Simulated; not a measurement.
# BaHSiCu, a composed functional: a self-consistent calculation at fixed positions

Program: an electronic-structure code (development build), plane waves with its own PAW datasets. The cell is a known structure type with other elements put in, at an estimated volume. It was generated, and needn't be a real material.

## Input

Lengths are in Å, energies in eV and positions fractional. Keys for the starting density, mixing and convergence are left out.

```yaml
crystal:
  lattice:
    - [4.22076, 0.0, 0.0]
    - [-2.11038, 3.655287, 0.0]
    - [0.0, 0.0, 5.171376]
  atoms:
    - { symbol: Ba, position: [0.0, 0.0, 0.0] }
    - { symbol: H, position: [0.6667, 0.3333, 0.8759] }
    - { symbol: Si, position: [0.3333, 0.6667, 0.4555] }
    - { symbol: Cu, position: [0.6667, 0.3333, 0.5423], spin: 1.0 }
kpoints:
  mp_grid: { grid: [3, 3, 2], shift: [0, 0, 0] }
magnetization:
  spin_polarized: true
scf:
  occupations: { method: fermi_dirac }
hamiltonian:
  pseudopotentials: { kind: paw }
  xc:
    exchange: pbe
    correlation: pbe
    exx: [{ coeff: 0.194, omega: 0.453 }, { coeff: 0.077 }]
basis:
  ecutwfc: 420
```

## Result

The hybrid ran on the mesh above. Its free energy and density were then corrected to a 5×5×4 mesh, by adding the change that a PBE run showed between the two meshes.

- Free energy: -13229.8200 eV per cell, -3307.4550 eV per atom (its zero depends on the PAW datasets)
- Valence electrons: 34
- k-points at the start of the run: 8
- Spin: collinear
- Total spin moment of the cell: about 0.8 μB

Electrons near each atom are the smooth valence density's integral over a sphere (radii in Å: Ba 1.40, H 0.66, Si 1.40, Cu 1.40). The spheres may overlap, only waves up to 11 Å⁻¹ are summed, and the values aren't ionic charges. The spin moments are the program's own, from other spheres that don't overlap.

| Atom | Electrons | Spin moment, μB |
|---|---|---|
| Ba 1 | 7.38 | 0.04 |
| H 2 | 0.68 | 0.03 |
| Si 3 | 3.11 | 0.17 |
| Cu 4 | 18.64 | 0.10 |

Long-wave Fourier components of the smooth valence density, as its integral over the cell times exp(-iG·r), in electrons:

| h k l | d, Å | Re | Im |
|---|---|---|---|
| 0 0 1 | 5.171 | -11.9 | 4.41 |
| 1 0 0 | 3.655 | -4.43 | 13.0 |
| 0 1 0 | 3.655 | -4.43 | -13.0 |
| 1 -1 0 | 3.655 | -4.44 | -13.0 |
| 1 0 1 | 2.985 | 6.61 | -12.8 |
| 1 0 -1 | 2.985 | 14.6 | -8.81 |
| 0 1 1 | 2.985 | 14.6 | 8.81 |
| 0 1 -1 | 2.985 | 6.61 | 12.8 |
| 1 -1 1 | 2.985 | 14.6 | 8.80 |
| 1 -1 -1 | 2.985 | 6.62 | 12.8 |
| 0 0 2 | 2.586 | 14.6 | -5.81 |
| 1 0 2 | 2.111 | 0.95 | 11.5 |
| 1 0 -2 | 2.111 | -8.65 | 6.05 |
| 0 1 2 | 2.111 | -8.65 | -6.05 |

This state isn't known to be the ground state.
